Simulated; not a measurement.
# Ni2Se2Fe2O2, a composed functional: a self-consistent calculation at fixed positions

Program: an electronic-structure code (development build), plane waves with its own PAW datasets. The cell is a known structure type with other elements put in, at an estimated volume. It was generated, and needn't be a real material.

## Input

Lengths are in Å, energies in eV and positions fractional. Keys for the starting density, mixing and convergence are left out.

```yaml
crystal:
  lattice:
    - [3.92412, 0.0, 0.0]
    - [0.0, 3.92412, 0.0]
    - [0.0, 0.0, 8.876219]
  atoms:
    - { symbol: Ni, position: [0.75, 0.25, 0.5] }
    - { symbol: Ni, position: [0.25, 0.75, 0.5] }
    - { symbol: Se, position: [0.25, 0.25, 0.3442] }
    - { symbol: Se, position: [0.75, 0.75, 0.6558] }
    - { symbol: Fe, position: [0.25, 0.75, 0.0] }
    - { symbol: Fe, position: [0.75, 0.25, 0.0] }
    - { symbol: O, position: [0.25, 0.25, 0.9256] }
    - { symbol: O, position: [0.75, 0.75, 0.0744] }
kpoints:
  mp_grid: { grid: [5, 5, 2], shift: [0.0, 0.0, 0.0] }
magnetization:
  spin_polarized: false
scf:
  occupations: { method: fermi_dirac }
  lower_state_search: "off"
hamiltonian:
  pseudopotentials: { kind: paw }
  xc:
    exchange: { pbe: { weight: 1.0, kappa: 0.63, mu: 0.1723 } }
    correlation: { pbe: { weight: 1.0, beta: 0.0547 } }
basis:
  ecutwfc: 420
```

## Result

- Free energy: -32586.4764 eV per cell, -4073.3095 eV per atom (its zero depends on the PAW datasets)
- Energy extrapolated to zero smearing: -32586.2333 eV per cell
- Valence electrons: 112
- k-points at the start of the run: 12
- Spin: not polarised

Electrons near each atom are the smooth valence density's integral over a sphere (radii in Å: Ni 1.38, Se 1.40, Fe 1.40, O 0.95). The spheres may overlap, only waves up to 11 Å⁻¹ are summed, and the values aren't ionic charges.

| Atom | Electrons |
|---|---|
| Ni 1 | 17.67 |
| Ni 2 | 17.67 |
| Se 3 | 15.02 |
| Se 4 | 15.02 |
| Fe 5 | 15.58 |
| Fe 6 | 15.58 |
| O 7 | 5.54 |
| O 8 | 5.54 |

Long-wave Fourier components of the smooth valence density, as its integral over the cell times exp(-iG·r), in electrons:

| h k l | d, Å | Re | Im |
|---|---|---|---|
| 0 0 1 | 8.876 | -10.8 | 0.00 |
| 0 0 2 | 4.438 | 54.2 | 0.00 |
| 0 1 1 | 3.589 | -15.4 | 0.00 |
| 0 1 -1 | 3.589 | 15.4 | 0.00 |
| 1 0 1 | 3.589 | -15.4 | 0.00 |
| 1 0 -1 | 3.589 | 15.4 | 0.00 |
| 0 0 3 | 2.959 | 17.9 | 0.00 |
| 0 1 2 | 2.940 | 26.8 | 0.00 |
| 0 1 -2 | 2.940 | -26.8 | 0.00 |
| 1 0 2 | 2.940 | 26.8 | 0.00 |
| 1 0 -2 | 2.940 | -26.8 | 0.00 |
| 1 1 0 | 2.775 | 18.9 | 0.00 |
| 1 -1 0 | 2.775 | -18.9 | 0.00 |
| 1 1 1 | 2.648 | -0.38 | 0.00 |

This state isn't known to be the ground state.
